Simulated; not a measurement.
# Te4Cd4, a composed functional: a self-consistent calculation at fixed positions

Program: an electronic-structure code (development build), plane waves with its own PAW datasets. The cell is a known structure type with other elements put in, at an estimated volume, with no exact symmetry. It was generated, and needn't be a real material.

## Input

Lengths are in Å, energies in eV and positions fractional. Keys for the starting density, mixing and convergence are left out.

```yaml
crystal:
  lattice:
    - [-3.13405035, 3.24961845, 6.45240712]
    - [2.89205977, -3.29045485, 6.35182952]
    - [3.05561519, 3.31259628, -0.070707]
  atoms:
    - { symbol: Te, position: [0.165346, 0.107475, 0.542431] }
    - { symbol: Te, position: [0.139347, 0.602844, 0.968949] }
    - { symbol: Te, position: [0.627087, 0.080405, 0.991766] }
    - { symbol: Te, position: [0.655454, 0.582096, 0.49773] }
    - { symbol: Cd, position: [0.030972, 0.988763, 0.976417] }
    - { symbol: Cd, position: [0.995743, 0.500942, 0.472448] }
    - { symbol: Cd, position: [0.515177, 0.004932, 0.451416] }
    - { symbol: Cd, position: [0.516578, 0.493839, 0.088828] }
kpoints:
  mp_grid: { grid: [3, 3, 4], shift: [0.5, 0.0, 0.0] }
magnetization:
  spin_polarized: false
scf:
  occupations: { method: methfessel_paxton, width: 0.0186 }
  lower_state_search: "off"
hamiltonian:
  pseudopotentials: { kind: paw }
  xc: { exchange: { pbe: 0.64, slater: 0.36 }, correlation: pbe }
basis:
  ecutwfc: 420
```

## Result

- Free energy: -60357.7075 eV per cell, -7544.7134 eV per atom (its zero depends on the PAW datasets)
- Energy extrapolated to zero smearing: -60357.7075 eV per cell
- Valence electrons: 144
- k-points at the start of the run: 19
- Spin: not polarised

Electrons near each atom are the smooth valence density's integral over a sphere (radii in Å: Te 1.40, Cd 1.40). The spheres may overlap, only waves up to 11 Å⁻¹ are summed, and the values aren't ionic charges.

| Atom | Electrons |
|---|---|
| Te 1 | 14.25 |
| Te 2 | 14.19 |
| Te 3 | 14.28 |
| Te 4 | 14.38 |
| Cd 5 | 18.76 |
| Cd 6 | 18.87 |
| Cd 7 | 18.99 |
| Cd 8 | 18.90 |

Long-wave Fourier components of the smooth valence density, as its integral over the cell times exp(-iG·r), in electrons:

| h k l | d, Å | Re | Im |
|---|---|---|---|
| 1 0 0 | 7.370 | -1.75 | -0.62 |
| 0 1 0 | 7.204 | -0.20 | -0.07 |
| 1 1 0 | 6.398 | -5.31 | -1.85 |
| 0 0 1 | 4.490 | -1.48 | -7.94 |
| 1 -1 0 | 4.431 | -1.92 | -9.58 |
| 0 1 -1 | 3.964 | 4.76 | -6.36 |
| 1 0 1 | 3.921 | 7.30 | 11.2 |
| 2 1 0 | 3.881 | 0.08 | -5.68 |
| 1 2 0 | 3.807 | -6.92 | 6.36 |
| 1 0 -1 | 3.753 | -4.32 | -18.4 |
| 1 1 -1 | 3.733 | 54.0 | 38.4 |
| 2 0 0 | 3.685 | 46.9 | -52.6 |
| 0 1 1 | 3.673 | 5.20 | 12.7 |
| 1 1 1 | 3.620 | 53.8 | 38.9 |

This state isn't known to be the ground state.
